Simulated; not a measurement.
# O3Se2Co2La2, a composed functional: a self-consistent calculation at fixed positions

Program: an electronic-structure code (development build), plane waves with its own PAW datasets. The cell is disordered. It was generated, and needn't be a real material.

## Input

Lengths are in Å, energies in eV and positions fractional. Keys for the starting density, mixing and convergence are left out.

```yaml
crystal:
  lattice:
    - [5.720204, -1.56835, 0.306366]
    - [0.190574, 4.988078, -1.211438]
    - [-0.402584, 0.591069, 5.283272]
  atoms:
    - { symbol: O, position: [0.529784, 0.799517, 0.668136] }
    - { symbol: O, position: [0.618975, 0.391784, 0.624284] }
    - { symbol: O, position: [0.609564, 0.573723, 0.925606] }
    - { symbol: Se, position: [0.758942, 0.366489, 0.176262] }
    - { symbol: Se, position: [0.866904, 0.976103, 0.838375] }
    - { symbol: Co, position: [0.905757, 0.931334, 0.294265] }
    - { symbol: Co, position: [0.335312, 0.108383, 0.738658] }
    - { symbol: La, position: [0.073923, 0.522581, 0.648992] }
    - { symbol: La, position: [0.391055, 0.872896, 0.211407] }
kpoints:
  mp_grid: { grid: [3, 4, 4], shift: [0.0, 0.5, 0.5] }
magnetization:
  spin_polarized: false
scf:
  occupations: { method: fermi_dirac }
  lower_state_search: "off"
hamiltonian:
  pseudopotentials: { kind: paw }
  xc: { exchange: slater, correlation: pbe }
basis:
  ecutwfc: 420
```

## Result

- Free energy: -34416.7295 eV per cell, -3824.0811 eV per atom (its zero depends on the PAW datasets)
- Energy extrapolated to zero smearing: -34416.5649 eV per cell
- Valence electrons: 106
- k-points at the start of the run: 24
- Spin: not polarised

Electrons near each atom are the smooth valence density's integral over a sphere (radii in Å: O 0.95, Se 1.40, Co 1.39, La 1.40). The spheres may overlap, only waves up to 11 Å⁻¹ are summed, and the values aren't ionic charges.

| Atom | Electrons |
|---|---|
| O 1 | 5.45 |
| O 2 | 5.37 |
| O 3 | 5.42 |
| Se 4 | 14.97 |
| Se 5 | 15.00 |
| Co 6 | 16.35 |
| Co 7 | 16.42 |
| La 8 | 8.24 |
| La 9 | 8.22 |

Long-wave Fourier components of the smooth valence density, as its integral over the cell times exp(-iG·r), in electrons:

| h k l | d, Å | Re | Im |
|---|---|---|---|
| 1 0 0 | 5.756 | 2.52 | 19.6 |
| 0 0 1 | 5.268 | 3.71 | 9.70 |
| 0 1 0 | 4.943 | 20.5 | -0.99 |
| 1 -1 0 | 4.298 | 9.03 | -10.4 |
| 1 0 -1 | 4.059 | -17.7 | 21.7 |
| 0 1 -1 | 3.897 | -4.05 | -6.40 |
| 1 0 1 | 3.733 | 16.4 | -2.59 |
| 1 -1 1 | 3.439 | 3.79 | 8.29 |
| 0 1 1 | 3.369 | 4.86 | 3.36 |
| 1 1 0 | 3.369 | 9.04 | -2.76 |
| 1 -1 -1 | 3.232 | 0.79 | -7.22 |
| 1 1 -1 | 3.050 | 7.31 | 15.1 |
| 2 0 0 | 2.878 | -4.56 | 24.6 |
| 2 -1 0 | 2.799 | 4.11 | 21.3 |

This state isn't known to be the ground state.
